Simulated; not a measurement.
# In4Bi3Ta, r2SCANh: a self-consistent calculation at fixed positions

Program: an electronic-structure code (development build), plane waves with its own PAW datasets. The cell is a known structure type with other elements put in, at an estimated volume. It was generated, and needn't be a real material.

## Input

Lengths are in Å, energies in eV and positions fractional. Keys for the starting density, mixing and convergence are left out.

```yaml
crystal:
  lattice:
    - [-4.042046, 4.042046, 4.042046]
    - [4.042046, -4.042046, 4.042046]
    - [4.042046, 4.042046, -4.042046]
  atoms:
    - { symbol: In, position: [0.36, 0.36, 0.36] }
    - { symbol: In, position: [0.64, 0.0, 0.0] }
    - { symbol: In, position: [0.0, 0.0, 0.64] }
    - { symbol: In, position: [0.0, 0.64, 0.0] }
    - { symbol: Bi, position: [0.0, 0.5, 0.5] }
    - { symbol: Bi, position: [0.5, 0.0, 0.5] }
    - { symbol: Bi, position: [0.5, 0.5, 0.0] }
    - { symbol: Ta, position: [0.0, 0.0, 0.0] }
kpoints:
  mp_grid: { grid: [2, 2, 2], shift: [0, 0, 0] }
magnetization:
  spin_polarized: false
scf:
  occupations: { method: fermi_dirac, width: 0.0121 }
hamiltonian:
  pseudopotentials: { kind: paw }
  xc: r2scanh
basis:
  ecutwfc: 500
```

## Result

The hybrid ran on the mesh above. Its free energy and density were then corrected to a 3×3×3 mesh, by adding the change that an r2SCAN run showed between the two meshes.

- Free energy: -69612.1112 eV per cell, -8701.5139 eV per atom (its zero depends on the PAW datasets)
- Valence electrons: 110
- k-points at the start of the run: 3
- Spin: not polarised

Electrons near each atom are the smooth valence density's integral over a sphere (radii in Å: In 1.40, Bi 1.40, Ta 1.40). The spheres may overlap, only waves up to 11 Å⁻¹ are summed, and the values aren't ionic charges.

| Atom | Electrons |
|---|---|
| In 1 | 11.47 |
| In 2 | 11.47 |
| In 3 | 11.47 |
| In 4 | 11.47 |
| Bi 5 | 12.68 |
| Bi 6 | 12.68 |
| Bi 7 | 12.68 |
| Ta 8 | 11.39 |

Long-wave Fourier components of the smooth valence density, as its integral over the cell times exp(-iG·r), in electrons:

| h k l | d, Å | Re | Im |
|---|---|---|---|
| 0 0 1 | 5.716 | 6.21 | 0.00 |
| 0 1 0 | 5.716 | 6.21 | 0.00 |
| 0 1 -1 | 5.716 | 6.21 | 0.00 |
| 1 0 0 | 5.716 | 6.21 | 0.00 |
| 1 0 -1 | 5.716 | 6.21 | 0.00 |
| 1 -1 0 | 5.716 | 6.21 | 0.00 |
| 1 1 -1 | 4.042 | 15.7 | 0.00 |
| 1 -1 1 | 4.042 | 15.7 | 0.00 |
| 1 -1 -1 | 4.042 | 15.7 | 0.00 |
| 0 1 1 | 3.300 | -5.13 | 20.6 |
| 0 1 -2 | 3.300 | -5.13 | 20.6 |
| 0 2 -1 | 3.300 | -5.13 | -20.6 |
| 1 0 1 | 3.300 | -5.13 | 20.6 |
| 1 0 -2 | 3.300 | -5.13 | 20.6 |

This state isn't known to be the ground state.
